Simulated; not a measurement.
# MnKCs2F6, LDA +U: a self-consistent calculation at fixed positions

Program: an electronic-structure code (development build), plane waves with its own PAW datasets. The cell matches entry 1522258 of the Crystallography Open Database, at 0.977 times its volume per atom.

## Input

Lengths are in Å, energies in eV and positions fractional. Keys for the starting density, mixing and convergence are left out.

```yaml
crystal:
  lattice:
    - [0.0, 4.49844934, 4.49844934]
    - [4.49844934, 0.0, 4.49844934]
    - [4.49844934, 4.49844934, 0.0]
  atoms:
    - { symbol: Mn, position: [0.0, 0.0, 0.0] }
    - { symbol: K, position: [0.5, 0.5, 0.5] }
    - { symbol: Cs, position: [0.25, 0.25, 0.25] }
    - { symbol: Cs, position: [0.75, 0.75, 0.75] }
    - { symbol: F, position: [0.213, 0.213, 0.787] }
    - { symbol: F, position: [0.787, 0.787, 0.213] }
    - { symbol: F, position: [0.787, 0.213, 0.213] }
    - { symbol: F, position: [0.213, 0.787, 0.787] }
    - { symbol: F, position: [0.213, 0.787, 0.213] }
    - { symbol: F, position: [0.787, 0.213, 0.787] }
kpoints:
  mp_grid: { grid: [4, 4, 4], shift: [0.0, 0.0, 0.0] }
magnetization:
  spin_polarized: true
scf:
  occupations: { method: fermi_dirac, width: 0.0408 }
hamiltonian:
  pseudopotentials: { kind: paw }
  xc: lda
  hubbard: { projectors: atomic, sites: [{ species: Mn, l: d, u_eff: 2.64 }] }
basis:
  ecutwfc: 420
```

## Result

- Free energy: -21118.5983 eV per cell, -2111.8598 eV per atom (its zero depends on the PAW datasets)
- Energy extrapolated to zero smearing: -21118.5754 eV per cell
- Valence electrons: 84
- k-points at the start of the run: 8
- Spin: collinear
- Total spin moment of the cell: about 4.0 μB

Electrons near each atom are the smooth valence density's integral over a sphere (radii in Å: Mn 1.40, K 1.40, Cs 1.40, F 0.96). The spheres may overlap, only waves up to 11 Å⁻¹ are summed, and the values aren't ionic charges. The spin moments are the program's own, from other spheres that don't overlap.

| Atom | Electrons | Spin moment, μB |
|---|---|---|
| Mn 1 | 15.32 | 3.32 |
| K 2 | 7.89 | 0.00 |
| Cs 3 | 6.68 | 0.00 |
| Cs 4 | 6.68 | 0.00 |
| F 5 | 6.69 | 0.02 |
| F 6 | 6.69 | 0.02 |
| F 7 | 6.69 | 0.02 |
| F 8 | 6.69 | 0.02 |
| F 9 | 6.69 | 0.02 |
| F 10 | 6.69 | 0.02 |

Eigenvalues of the Hubbard occupation matrices (spin up; spin down):

- Mn 1 3d: 0.76 0.76 1.00 1.00 1.00; 0.13 0.13 0.13 0.29 0.29

Long-wave Fourier components of the smooth valence density, as its integral over the cell times exp(-iG·r), in electrons:

| h k l | d, Å | Re | Im |
|---|---|---|---|
| 0 0 1 | 5.194 | 14.7 | 0.00 |
| 0 1 0 | 5.194 | 14.7 | 0.00 |
| 1 0 0 | 5.194 | 14.7 | 0.00 |
| 1 1 1 | 5.194 | 14.7 | 0.00 |
| 0 1 1 | 4.498 | 22.3 | 0.00 |
| 1 0 1 | 4.498 | 22.3 | 0.00 |
| 1 1 0 | 4.498 | 22.3 | 0.00 |
| 0 1 -1 | 3.181 | 13.5 | 0.00 |
| 1 0 -1 | 3.181 | 13.5 | 0.00 |
| 1 1 2 | 3.181 | 13.5 | 0.00 |
| 1 2 1 | 3.181 | 13.5 | 0.00 |
| 1 -1 0 | 3.181 | 13.5 | 0.00 |
| 2 1 1 | 3.181 | 13.5 | 0.00 |
| 0 1 2 | 2.713 | 3.09 | 0.00 |

This state isn't known to be the ground state.
